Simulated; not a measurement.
# Ge4Ca2Be4SnMn3N, PBE: a self-consistent calculation at fixed positions

Program: an electronic-structure code (development build), plane waves with its own PAW datasets. The cell is a stack of two films. It was generated, and needn't be a real material.

## Input

Lengths are in Å, energies in eV and positions fractional. Keys for the starting density, mixing and convergence are left out.

```yaml
crystal:
  lattice:
    - [3.935719, 0.093023, -0.123869]
    - [0.093023, 4.132117, 0.034419]
    - [-0.455272, 0.126504, 14.64453]
  atoms:
    - { symbol: Ge, position: [0.837885, 0.095079, 0.534003] }
    - { symbol: Ge, position: [0.353169, 0.590113, 0.047324] }
    - { symbol: Ca, position: [0.818579, 0.067748, 0.124858] }
    - { symbol: Ca, position: [0.32028, 0.582025, 0.4512] }
    - { symbol: Be, position: [0.818518, 0.090157, 0.356322] }
    - { symbol: Be, position: [0.317597, 0.570384, 0.205246] }
    - { symbol: Ge, position: [0.317212, 0.08968, 0.285071] }
    - { symbol: Ge, position: [0.817831, 0.579611, 0.28933] }
    - { symbol: Be, position: [0.312233, 0.08124, 0.620221] }
    - { symbol: Be, position: [0.830572, 0.591121, 0.616144] }
    - { symbol: Sn, position: [0.824519, 0.054439, 0.762269] }
    - { symbol: Mn, position: [0.332055, 0.040252, 0.899691] }
    - { symbol: Mn, position: [0.345525, 0.547011, 0.760625] }
    - { symbol: Mn, position: [0.839161, 0.534494, 0.895587] }
    - { symbol: "N", position: [0.328248, 0.538636, 0.893002] }
kpoints:
  mp_grid: { grid: [5, 4, 2], shift: [0.5, 0.5, 0.5] }
magnetization:
  spin_polarized: false
scf:
  occupations: { method: gaussian, width: 0.253 }
  lower_state_search: "off"
hamiltonian:
  pseudopotentials: { kind: paw }
  xc: pbe
basis:
  ecutwfc: 420
```

## Result

- Free energy: -39287.7351 eV per cell, -2619.1823 eV per atom (its zero depends on the PAW datasets)
- Energy extrapolated to zero smearing: -39287.5283 eV per cell
- Valence electrons: 148
- k-points at the start of the run: 20
- Spin: not polarised

Electrons near each atom are the smooth valence density's integral over a sphere (radii in Å: Ge 1.40, Ca 1.40, Be 1.31, Sn 1.40, Mn 1.40, N 1.02). The spheres may overlap, only waves up to 11 Å⁻¹ are summed, and the values aren't ionic charges.

| Atom | Electrons |
|---|---|
| Ge 1 | 13.15 |
| Ge 2 | 12.86 |
| Ca 3 | 8.54 |
| Ca 4 | 8.55 |
| Be 5 | 2.22 |
| Be 6 | 2.15 |
| Ge 7 | 13.23 |
| Ge 8 | 13.22 |
| Be 9 | 1.74 |
| Be 10 | 1.62 |
| Sn 11 | 12.32 |
| Mn 12 | 14.53 |
| Mn 13 | 14.59 |
| Mn 14 | 14.77 |
| N 15 | 4.97 |

Long-wave Fourier components of the smooth valence density, as its integral over the cell times exp(-iG·r), in electrons:

| h k l | d, Å | Re | Im |
|---|---|---|---|
| 0 0 1 | 14.621 | 17.0 | 10.7 |
| 0 0 2 | 7.311 | -12.2 | 27.9 |
| 0 0 3 | 4.874 | -11.1 | 11.3 |
| 0 1 0 | 4.128 | -6.21 | 0.16 |
| 0 1 1 | 3.993 | -10.3 | 5.16 |
| 0 1 -1 | 3.953 | -12.0 | 9.47 |
| 1 0 0 | 3.927 | -4.39 | -4.07 |
| 1 0 -1 | 3.854 | -9.93 | -10.5 |
| 1 0 1 | 3.734 | -8.00 | -12.1 |
| 0 0 4 | 3.655 | 14.7 | -20.9 |
| 0 1 2 | 3.624 | -5.00 | -9.04 |
| 0 1 -2 | 3.566 | 2.13 | 13.0 |
| 1 0 -2 | 3.554 | -10.0 | 0.88 |
| 1 0 2 | 3.372 | 9.02 | -6.09 |

This state isn't known to be the ground state.
